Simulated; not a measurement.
# PClBa2, r2SCAN: a self-consistent calculation at fixed positions

Program: an electronic-structure code (development build), plane waves with its own PAW datasets. The cell matches entry 1541841 of the Crystallography Open Database, at 1.010 times its volume per atom.

## Input

Lengths are in Å, energies in eV and positions fractional. Keys for the starting density, mixing and convergence are left out.

```yaml
crystal:
  lattice:
    - [2.323376, 4.024201, 0.0]
    - [-2.323376, 4.024201, 0.0]
    - [-2.323376, 1.341397, 7.595747]
  atoms:
    - { symbol: P, position: [0.5, 0.0, 0.5] }
    - { symbol: Cl, position: [0.0, 0.0, 0.0] }
    - { symbol: Ba, position: [0.245, 0.51, 0.735] }
    - { symbol: Ba, position: [0.755, 0.49, 0.265] }
kpoints:
  mp_grid: { grid: [5, 5, 3], shift: [0.0, 0.0, 0.0] }
magnetization:
  spin_polarized: false
scf:
  occupations: { method: fermi_dirac }
  lower_state_search: "off"
hamiltonian:
  pseudopotentials: { kind: paw }
  xc: r2scan
basis:
  ecutwfc: 500
```

## Result

- Free energy: -13779.4205 eV per cell, -3444.8551 eV per atom (its zero depends on the PAW datasets)
- Energy extrapolated to zero smearing: -13779.4200 eV per cell
- Valence electrons: 32
- k-points at the start of the run: 24
- Spin: not polarised

Electrons near each atom are the smooth valence density's integral over a sphere (radii in Å: P 1.39, Cl 1.28, Ba 1.40). The spheres may overlap, only waves up to 11 Å⁻¹ are summed, and the values aren't ionic charges.

| Atom | Electrons |
|---|---|
| P 1 | 4.42 |
| Cl 2 | 6.24 |
| Ba 3 | 7.35 |
| Ba 4 | 7.35 |

Long-wave Fourier components of the smooth valence density, as its integral over the cell times exp(-iG·r), in electrons:

| h k l | d, Å | Re | Im |
|---|---|---|---|
| 0 0 1 | 7.596 | 0.10 | 0.00 |
| 0 1 1 | 3.963 | 2.09 | 0.00 |
| 1 0 0 | 3.963 | 2.09 | 0.00 |
| 1 1 0 | 3.963 | 2.09 | 0.00 |
| 0 0 2 | 3.798 | -2.13 | 0.00 |
| 1 1 1 | 3.795 | -2.21 | 0.00 |
| 0 1 0 | 3.795 | -2.21 | 0.00 |
| 1 0 -1 | 3.795 | -2.21 | 0.00 |
| 0 1 2 | 3.287 | 14.2 | 0.00 |
| 1 0 1 | 3.287 | 14.2 | 0.00 |
| 1 1 -1 | 3.287 | 14.2 | 0.00 |
| 1 1 2 | 3.017 | 2.78 | 0.00 |
| 0 1 -1 | 3.017 | 2.78 | 0.00 |
| 1 0 -2 | 3.017 | 2.78 | 0.00 |

This state isn't known to be the ground state.
